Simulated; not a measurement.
# F6CdPd, PBE: a self-consistent calculation at fixed positions

Program: an electronic-structure code (development build), plane waves with its own PAW datasets. The cell matches entry 1537401 of the Crystallography Open Database, at 0.978 times its volume per atom.

## Input

Lengths are in Å, energies in eV and positions fractional. Keys for the starting density, mixing and convergence are left out.

```yaml
crystal:
  lattice:
    - [5.042568, 0.0, 0.0]
    - [-2.521284, 4.366993, 0.0]
    - [-2.521284, 1.455664, 4.761325]
  atoms:
    - { symbol: F, position: [0.25, 0.083, 0.751] }
    - { symbol: F, position: [0.917, 0.416, 0.751] }
    - { symbol: F, position: [0.584, 0.75, 0.751] }
    - { symbol: F, position: [0.75, 0.917, 0.249] }
    - { symbol: F, position: [0.083, 0.584, 0.249] }
    - { symbol: F, position: [0.416, 0.25, 0.249] }
    - { symbol: Cd, position: [0.5, 0.5, 0.5] }
    - { symbol: Pd, position: [0.0, 0.0, 0.0] }
kpoints:
  mp_grid: { grid: [4, 4, 4], shift: [0.0, 0.0, 0.0] }
magnetization:
  spin_polarized: false
scf:
  occupations: { method: cold, width: 0.1279 }
  lower_state_search: "off"
hamiltonian:
  pseudopotentials: { kind: paw }
  xc: pbe
basis:
  ecutwfc: 420
```

## Result

- Free energy: -20072.5434 eV per cell, -2509.0679 eV per atom (its zero depends on the PAW datasets)
- Energy extrapolated to zero smearing: -20072.5434 eV per cell
- Valence electrons: 80
- k-points at the start of the run: 14
- Spin: not polarised

Electrons near each atom are the smooth valence density's integral over a sphere (radii in Å: F 0.96, Cd 1.40, Pd 1.40). The spheres may overlap, only waves up to 11 Å⁻¹ are summed, and the values aren't ionic charges.

| Atom | Electrons |
|---|---|
| F 1 | 6.65 |
| F 2 | 6.65 |
| F 3 | 6.65 |
| F 4 | 6.65 |
| F 5 | 6.65 |
| F 6 | 6.65 |
| Cd 7 | 19.12 |
| Pd 8 | 17.15 |

Long-wave Fourier components of the smooth valence density, as its integral over the cell times exp(-iG·r), in electrons:

| h k l | d, Å | Re | Im |
|---|---|---|---|
| 0 0 1 | 4.761 | -1.78 | 0.00 |
| 0 1 0 | 4.176 | -2.04 | 0.00 |
| 1 -1 -1 | 4.176 | -2.04 | 0.00 |
| 1 0 0 | 4.176 | -2.04 | 0.00 |
| 0 1 1 | 3.726 | 28.0 | 0.00 |
| 1 0 -1 | 3.726 | 28.0 | 0.00 |
| 1 -1 0 | 3.726 | 28.0 | 0.00 |
| 0 1 -1 | 2.764 | 23.2 | 0.00 |
| 1 0 1 | 2.764 | 23.2 | 0.00 |
| 1 -1 -2 | 2.764 | 23.2 | 0.00 |
| 1 1 0 | 2.521 | 7.04 | 0.00 |
| 1 -2 -1 | 2.521 | 7.04 | 0.00 |
| 2 -1 -1 | 2.521 | 7.04 | 0.00 |
| 1 0 -2 | 2.391 | -2.11 | 0.00 |

This state isn't known to be the ground state.
